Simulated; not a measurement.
# Li8P8, r2SCAN: a self-consistent calculation at fixed positions

Program: an electronic-structure code (development build), plane waves with its own PAW datasets. The cell is a crystal's, with a point defect. It was generated, and needn't be a real material.

## Input

Lengths are in Å, energies in eV and positions fractional. Keys for the starting density, mixing and convergence are left out.

```yaml
crystal:
  lattice:
    - [5.455053, 0.154207, 0.110401]
    - [0.139558, 5.049741, 0.060687]
    - [0.996905, 0.133081, 9.035153]
  atoms:
    - { symbol: Li, position: [0.903905, 0.399756, 0.330846] }
    - { symbol: P, position: [0.600403, 0.898283, 0.168908] }
    - { symbol: Li, position: [0.089027, 0.588435, 0.669479] }
    - { symbol: Li, position: [0.404243, 0.101235, 0.826933] }
    - { symbol: Li, position: [0.182455, 0.667965, 0.043989] }
    - { symbol: Li, position: [0.313607, 0.165184, 0.453827] }
    - { symbol: Li, position: [0.813725, 0.333355, 0.957045] }
    - { symbol: Li, position: [0.691111, 0.825641, 0.542518] }
    - { symbol: P, position: [0.002201, 0.910898, 0.295677] }
    - { symbol: P, position: [0.49493, 0.409399, 0.203587] }
    - { symbol: Li, position: [0.990779, 0.086386, 0.70456] }
    - { symbol: P, position: [0.503904, 0.578773, 0.794118] }
    - { symbol: P, position: [0.192056, 0.158483, 0.101172] }
    - { symbol: P, position: [0.312407, 0.661329, 0.399843] }
    - { symbol: P, position: [0.807047, 0.844898, 0.896468] }
    - { symbol: P, position: [0.683808, 0.340513, 0.60111] }
kpoints:
  mp_grid: { grid: [4, 4, 2], shift: [0.0, 0.0, 0.0] }
magnetization:
  spin_polarized: false
scf:
  occupations: { method: fermi_dirac }
  lower_state_search: "off"
hamiltonian:
  pseudopotentials: { kind: paw }
  xc: r2scan
basis:
  ecutwfc: 500
```

## Result

- Free energy: -7718.5193 eV per cell, -482.4075 eV per atom (its zero depends on the PAW datasets)
- Energy extrapolated to zero smearing: -7718.4326 eV per cell
- Valence electrons: 64
- k-points at the start of the run: 20
- Spin: not polarised

Electrons near each atom are the smooth valence density's integral over a sphere (radii in Å: Li 1.40, P 1.39). The spheres may overlap, only waves up to 11 Å⁻¹ are summed, and the values aren't ionic charges.

| Atom | Electrons |
|---|---|
| Li 1 | 2.78 |
| P 2 | 4.25 |
| Li 3 | 2.69 |
| Li 4 | 2.78 |
| Li 5 | 2.78 |
| Li 6 | 2.74 |
| Li 7 | 2.78 |
| Li 8 | 2.76 |
| P 9 | 4.62 |
| P 10 | 4.57 |
| Li 11 | 3.03 |
| P 12 | 4.55 |
| P 13 | 4.53 |
| P 14 | 4.58 |
| P 15 | 4.48 |
| P 16 | 4.58 |

Long-wave Fourier components of the smooth valence density, as its integral over the cell times exp(-iG·r), in electrons:

| h k l | d, Å | Re | Im |
|---|---|---|---|
| 0 0 1 | 9.011 | 1.20 | -3.01 |
| 1 0 0 | 5.404 | -2.31 | 1.17 |
| 0 1 0 | 5.043 | -0.30 | 0.96 |
| 1 0 1 | 4.923 | -5.21 | -0.21 |
| 0 0 2 | 4.506 | -3.74 | -0.18 |
| 0 1 1 | 4.444 | 2.57 | -1.41 |
| 1 0 -1 | 4.392 | 4.69 | 0.59 |
| 0 1 -1 | 4.359 | 2.11 | 1.47 |
| 1 1 0 | 3.788 | 2.98 | 0.71 |
| 1 0 2 | 3.703 | 0.91 | 0.41 |
| 1 1 1 | 3.634 | -1.43 | 0.29 |
| 1 -1 0 | 3.594 | 2.87 | -0.02 |
| 1 -1 1 | 3.421 | 0.97 | -0.08 |
| 0 1 2 | 3.398 | -2.30 | 0.32 |

This state isn't known to be the ground state.
